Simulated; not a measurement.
# B3N6NaSr4, PBE: a self-consistent calculation at fixed positions

Program: an electronic-structure code (development build), plane waves with its own PAW datasets. The cell is strained, with displaced atoms. It was generated, and needn't be a real material.

## Input

Lengths are in Å, energies in eV and positions fractional. Keys for the starting density, mixing and convergence are left out.

```yaml
crystal:
  lattice:
    - [-4.032031, 3.909577, 3.995111]
    - [3.803661, -3.867219, 3.724384]
    - [3.803079, 3.638267, -3.952753]
  atoms:
    - { symbol: B, position: [0.995908, 0.488455, 0.494455] }
    - { symbol: B, position: [0.497179, 0.006259, 0.49654] }
    - { symbol: B, position: [0.50044, 0.503485, 0.001402] }
    - { symbol: "N", position: [0.998871, 0.325707, 0.327946] }
    - { symbol: "N", position: [0.327256, 0.996884, 0.322622] }
    - { symbol: "N", position: [0.988516, 0.675346, 0.671604] }
    - { symbol: "N", position: [0.678912, 0.996605, 0.679249] }
    - { symbol: "N", position: [0.310294, 0.325888, 0.996399] }
    - { symbol: "N", position: [0.667685, 0.667777, 0.997183] }
    - { symbol: Na, position: [0.998546, 0.01881, 0.00869] }
    - { symbol: Sr, position: [0.500028, 0.507239, 0.496851] }
    - { symbol: Sr, position: [0.495146, 0.990535, 0.999625] }
    - { symbol: Sr, position: [0.992703, 0.992296, 0.4942] }
    - { symbol: Sr, position: [0.994615, 0.499408, 0.001468] }
kpoints:
  mp_grid: { grid: [4, 4, 4], shift: [0.5, 0.0, 0.5] }
magnetization:
  spin_polarized: false
scf:
  occupations: { method: fermi_dirac }
  lower_state_search: "off"
hamiltonian:
  pseudopotentials: { kind: paw }
  xc: pbe
basis:
  ecutwfc: 420
```

## Result

- Free energy: -18448.9301 eV per cell, -1317.7807 eV per atom (its zero depends on the PAW datasets)
- Energy extrapolated to zero smearing: -18448.9301 eV per cell
- Valence electrons: 88
- k-points at the start of the run: 32
- Spin: not polarised

Electrons near each atom are the smooth valence density's integral over a sphere (radii in Å: B 1.15, N 1.02, Na 1.40, Sr 1.40). The spheres may overlap, only waves up to 11 Å⁻¹ are summed, and the values aren't ionic charges.

| Atom | Electrons |
|---|---|
| B 1 | 4.46 |
| B 2 | 4.49 |
| B 3 | 4.37 |
| N 4 | 5.18 |
| N 5 | 5.17 |
| N 6 | 4.97 |
| N 7 | 4.99 |
| N 8 | 4.99 |
| N 9 | 5.13 |
| Na 10 | 8.50 |
| Sr 11 | 8.07 |
| Sr 12 | 8.03 |
| Sr 13 | 8.06 |
| Sr 14 | 8.06 |

Long-wave Fourier components of the smooth valence density, as its integral over the cell times exp(-iG·r), in electrons:

| h k l | d, Å | Re | Im |
|---|---|---|---|
| 1 0 -1 | 5.574 | 6.97 | -0.14 |
| 1 -1 0 | 5.515 | 6.93 | 1.81 |
| 1 0 0 | 5.412 | 6.90 | 0.65 |
| 0 1 -1 | 5.367 | 6.55 | -0.69 |
| 0 1 0 | 5.254 | 6.33 | 0.09 |
| 0 0 1 | 5.194 | 6.61 | -0.79 |
| 1 1 -1 | 3.854 | 0.57 | -1.12 |
| 1 -1 -1 | 3.793 | 0.35 | 1.09 |
| 1 -1 1 | 3.769 | 0.33 | 1.28 |
| 2 -1 -1 | 3.237 | -5.93 | 0.33 |
| 2 0 -1 | 3.235 | -6.02 | 0.28 |
| 2 -1 0 | 3.197 | -5.03 | 0.45 |
| 1 1 -2 | 3.148 | -5.45 | -1.30 |
| 1 -2 1 | 3.116 | -6.06 | 2.60 |

This state isn't known to be the ground state.
